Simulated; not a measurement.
# Si2La2Ru2, PBE: a self-consistent calculation at fixed positions

Program: an electronic-structure code (development build), plane waves with its own PAW datasets. The cell matches entry 1536459 of the Crystallography Open Database, at 1.018 times its volume per atom.

## Input

Lengths are in Å, energies in eV and positions fractional. Keys for the starting density, mixing and convergence are left out.

```yaml
crystal:
  lattice:
    - [4.23626, 0.0, 0.0]
    - [0.0, 4.23626, 0.0]
    - [0.0, 0.0, 7.120458]
  atoms:
    - { symbol: Si, position: [0.25, 0.25, 0.175] }
    - { symbol: Si, position: [0.75, 0.75, 0.825] }
    - { symbol: La, position: [0.25, 0.25, 0.679] }
    - { symbol: La, position: [0.75, 0.75, 0.321] }
    - { symbol: Ru, position: [0.75, 0.25, 0.0] }
    - { symbol: Ru, position: [0.25, 0.75, 0.0] }
kpoints:
  mp_grid: { grid: [4, 4, 3], shift: [0.5, 0.5, 0.0] }
magnetization:
  spin_polarized: false
scf:
  occupations: { method: methfessel_paxton, width: 0.0287 }
  lower_state_search: "off"
hamiltonian:
  pseudopotentials: { kind: paw }
  xc: pbe
basis:
  ecutwfc: 420
```

## Result

- Free energy: -25533.8616 eV per cell, -4255.6436 eV per atom (its zero depends on the PAW datasets)
- Energy extrapolated to zero smearing: -25533.8611 eV per cell
- Valence electrons: 62
- k-points at the start of the run: 6
- Spin: not polarised

Electrons near each atom are the smooth valence density's integral over a sphere (radii in Å: Si 1.40, La 1.40, Ru 1.40). The spheres may overlap, only waves up to 11 Å⁻¹ are summed, and the values aren't ionic charges.

| Atom | Electrons |
|---|---|
| Si 1 | 3.71 |
| Si 2 | 3.71 |
| La 3 | 8.28 |
| La 4 | 8.28 |
| Ru 5 | 15.38 |
| Ru 6 | 15.38 |

Long-wave Fourier components of the smooth valence density, as its integral over the cell times exp(-iG·r), in electrons:

| h k l | d, Å | Re | Im |
|---|---|---|---|
| 0 0 1 | 7.120 | 24.4 | 0.00 |
| 0 1 1 | 3.641 | 6.58 | 0.00 |
| 0 1 -1 | 3.641 | -6.58 | 0.00 |
| 1 0 1 | 3.641 | 6.58 | 0.00 |
| 1 0 -1 | 3.641 | -6.58 | 0.00 |
| 0 0 2 | 3.560 | 13.5 | 0.00 |
| 1 1 0 | 2.995 | 9.17 | 0.00 |
| 1 -1 0 | 2.995 | -9.17 | 0.00 |
| 1 1 1 | 2.761 | 20.1 | 0.00 |
| 1 1 -1 | 2.761 | 20.1 | 0.00 |
| 1 -1 1 | 2.761 | -20.1 | 0.00 |
| 1 -1 -1 | 2.761 | -20.1 | 0.00 |
| 0 1 2 | 2.725 | -6.36 | 0.00 |
| 0 1 -2 | 2.725 | 6.36 | 0.00 |

This state isn't known to be the ground state.
